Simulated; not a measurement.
# Mn4Al8H4, r2SCAN: a self-consistent calculation at fixed positions

Program: an electronic-structure code (development build), plane waves with its own PAW datasets. The cell is a known structure type with other elements put in, at an estimated volume. It was generated, and needn't be a real material.

## Input

Lengths are in Å, energies in eV and positions fractional. Keys for the starting density, mixing and convergence are left out.

```yaml
crystal:
  lattice:
    - [11.867099, 0.0, 0.0]
    - [0.0, 3.194004, 0.0]
    - [0.0, 0.0, 5.066351]
  atoms:
    - { symbol: Mn, position: [0.14014, 0.25, 0.94986] }
    - { symbol: Mn, position: [0.35986, 0.75, 0.44986] }
    - { symbol: Mn, position: [0.64014, 0.25, 0.55014] }
    - { symbol: Mn, position: [0.85986, 0.75, 0.05014] }
    - { symbol: Al, position: [0.81348, 0.25, 0.2989] }
    - { symbol: Al, position: [0.68652, 0.75, 0.7989] }
    - { symbol: Al, position: [0.31348, 0.25, 0.2011] }
    - { symbol: Al, position: [0.18652, 0.75, 0.7011] }
    - { symbol: Al, position: [0.92983, 0.25, 0.8053] }
    - { symbol: Al, position: [0.57017, 0.75, 0.3053] }
    - { symbol: Al, position: [0.42983, 0.25, 0.6947] }
    - { symbol: Al, position: [0.07017, 0.75, 0.1947] }
    - { symbol: H, position: [0.895261, 0.25, 0.608292] }
    - { symbol: H, position: [0.604739, 0.75, 0.108292] }
    - { symbol: H, position: [0.395261, 0.25, 0.891708] }
    - { symbol: H, position: [0.104739, 0.75, 0.391708] }
kpoints:
  mp_grid: { grid: [2, 6, 4], shift: [0.5, 0.0, 0.5] }
magnetization:
  spin_polarized: false
scf:
  occupations: { method: fermi_dirac, width: 0.0673 }
  lower_state_search: "off"
hamiltonian:
  pseudopotentials: { kind: paw }
  xc: r2scan
basis:
  ecutwfc: 500
```

## Result

- Free energy: -19968.4125 eV per cell, -1248.0258 eV per atom (its zero depends on the PAW datasets)
- Energy extrapolated to zero smearing: -19968.3033 eV per cell
- Valence electrons: 88
- k-points at the start of the run: 8
- Spin: not polarised

Electrons near each atom are the smooth valence density's integral over a sphere (radii in Å: Mn 1.40, Al 1.40, H 0.66). The spheres may overlap, only waves up to 11 Å⁻¹ are summed, and the values aren't ionic charges.

| Atom | Electrons |
|---|---|
| Mn 1 | 15.37 |
| Mn 2 | 15.37 |
| Mn 3 | 15.37 |
| Mn 4 | 15.37 |
| Al 5 | 2.76 |
| Al 6 | 2.76 |
| Al 7 | 2.76 |
| Al 8 | 2.76 |
| Al 9 | 3.22 |
| Al 10 | 3.22 |
| Al 11 | 3.22 |
| Al 12 | 3.22 |
| H 13 | 0.96 |
| H 14 | 0.96 |
| H 15 | 0.96 |
| H 16 | 0.96 |

Long-wave Fourier components of the smooth valence density, as its integral over the cell times exp(-iG·r), in electrons:

| h k l | d, Å | Re | Im |
|---|---|---|---|
| 2 0 0 | 5.934 | -9.89 | 0.00 |
| 1 0 1 | 4.660 | 30.1 | 0.00 |
| 1 0 -1 | 4.660 | 30.1 | 0.00 |
| 2 0 1 | 3.853 | 12.4 | 0.00 |
| 2 0 -1 | 3.853 | -12.4 | 0.00 |
| 3 0 1 | 3.118 | -34.2 | 0.00 |
| 3 0 -1 | 3.118 | -34.2 | 0.00 |
| 4 0 0 | 2.967 | -42.4 | 0.00 |
| 2 1 0 | 2.812 | -34.5 | 0.00 |
| 2 -1 0 | 2.812 | 34.5 | 0.00 |
| 0 1 1 | 2.702 | 13.9 | 0.00 |
| 0 1 -1 | 2.702 | -13.9 | 0.00 |
| 1 1 1 | 2.635 | -29.5 | 0.00 |
| 1 1 -1 | 2.635 | -29.5 | 0.00 |

This state isn't known to be the ground state.
